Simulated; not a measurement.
# Ti4Ge4Er4, PBE: a self-consistent calculation at fixed positions

Program: an electronic-structure code (development build), plane waves with its own PAW datasets. The cell matches entry 1532022 of the Crystallography Open Database, at 0.963 times its volume per atom.

## Input

Lengths are in Å, energies in eV and positions fractional. Keys for the starting density, mixing and convergence are left out.

```yaml
crystal:
  lattice:
    - [3.96122513, 0.0, 7.44986468]
    - [0.0, 3.96122513, 0.0]
    - [3.96122513, 0.0, -7.44986468]
  atoms:
    - { symbol: Ti, position: [0.375, 0.25, 0.375] }
    - { symbol: Ti, position: [0.875, 0.25, 0.875] }
    - { symbol: Ti, position: [0.125, 0.75, 0.125] }
    - { symbol: Ti, position: [0.625, 0.75, 0.625] }
    - { symbol: Ge, position: [0.24955, 0.25, 0.00045] }
    - { symbol: Ge, position: [0.74955, 0.25, 0.50045] }
    - { symbol: Ge, position: [0.25045, 0.75, 0.49955] }
    - { symbol: Ge, position: [0.75045, 0.75, 0.99955] }
    - { symbol: Er, position: [0.45345, 0.25, 0.79655] }
    - { symbol: Er, position: [0.95345, 0.25, 0.29655] }
    - { symbol: Er, position: [0.04655, 0.75, 0.70345] }
    - { symbol: Er, position: [0.54655, 0.75, 0.20345] }
kpoints:
  mp_grid: { grid: [3, 5, 3], shift: [0.5, 0.5, 0.5] }
magnetization:
  spin_polarized: true
scf:
  occupations: { method: fermi_dirac }
hamiltonian:
  pseudopotentials: { kind: paw }
  xc: pbe
basis:
  ecutwfc: 420
```

## Result

- Free energy: -75534.9112 eV per cell, -6294.5759 eV per atom (its zero depends on the PAW datasets)
- Energy extrapolated to zero smearing: -75534.5539 eV per cell
- Valence electrons: 192
- k-points at the start of the run: 23 (the crystal's symmetry wasn't imposed)
- Spin: collinear
- Total spin moment of the cell: about 11.1 μB

Electrons near each atom are the smooth valence density's integral over a sphere (radii in Å: Ti 1.40, Ge 1.40, Er 1.40). The spheres may overlap, only waves up to 11 Å⁻¹ are summed, and the values aren't ionic charges. The spin moments are the program's own, from other spheres that don't overlap.

| Atom | Electrons | Spin moment, μB |
|---|---|---|
| Ti 1 | 11.03 | 0.06 |
| Ti 2 | 11.03 | 0.06 |
| Ti 3 | 11.03 | 0.06 |
| Ti 4 | 11.03 | 0.06 |
| Ge 5 | 13.28 | -0.01 |
| Ge 6 | 13.28 | -0.01 |
| Ge 7 | 13.28 | -0.01 |
| Ge 8 | 13.28 | -0.01 |
| Er 9 | 19.97 | 2.64 |
| Er 10 | 19.97 | 2.64 |
| Er 11 | 19.97 | 2.64 |
| Er 12 | 19.97 | 2.64 |

Long-wave Fourier components of the smooth valence density, as its integral over the cell times exp(-iG·r), in electrons:

| h k l | d, Å | Re | Im |
|---|---|---|---|
| 1 0 -1 | 7.450 | -0.56 | 0.00 |
| 2 0 -2 | 3.725 | -35.3 | 0.00 |
| 0 0 2 | 3.498 | -10.7 | 0.00 |
| 1 1 -1 | 3.498 | 10.7 | 0.00 |
| 1 -1 -1 | 3.498 | -10.7 | 0.00 |
| 2 0 0 | 3.498 | 10.7 | 0.00 |
| 1 1 1 | 2.801 | -65.2 | 0.00 |
| 1 -1 1 | 2.801 | 65.2 | 0.00 |
| 1 0 -3 | 2.714 | 49.8 | 0.00 |
| 2 1 -2 | 2.714 | -49.8 | 0.00 |
| 2 -1 -2 | 2.714 | 49.8 | 0.00 |
| 3 0 -1 | 2.714 | -49.8 | 0.00 |
| 0 1 2 | 2.622 | 54.7 | 0.00 |
| 0 1 -2 | 2.622 | -54.7 | 0.00 |

This state isn't known to be the ground state. An open f shell has many self-consistent states, and a run often ends in a higher one.
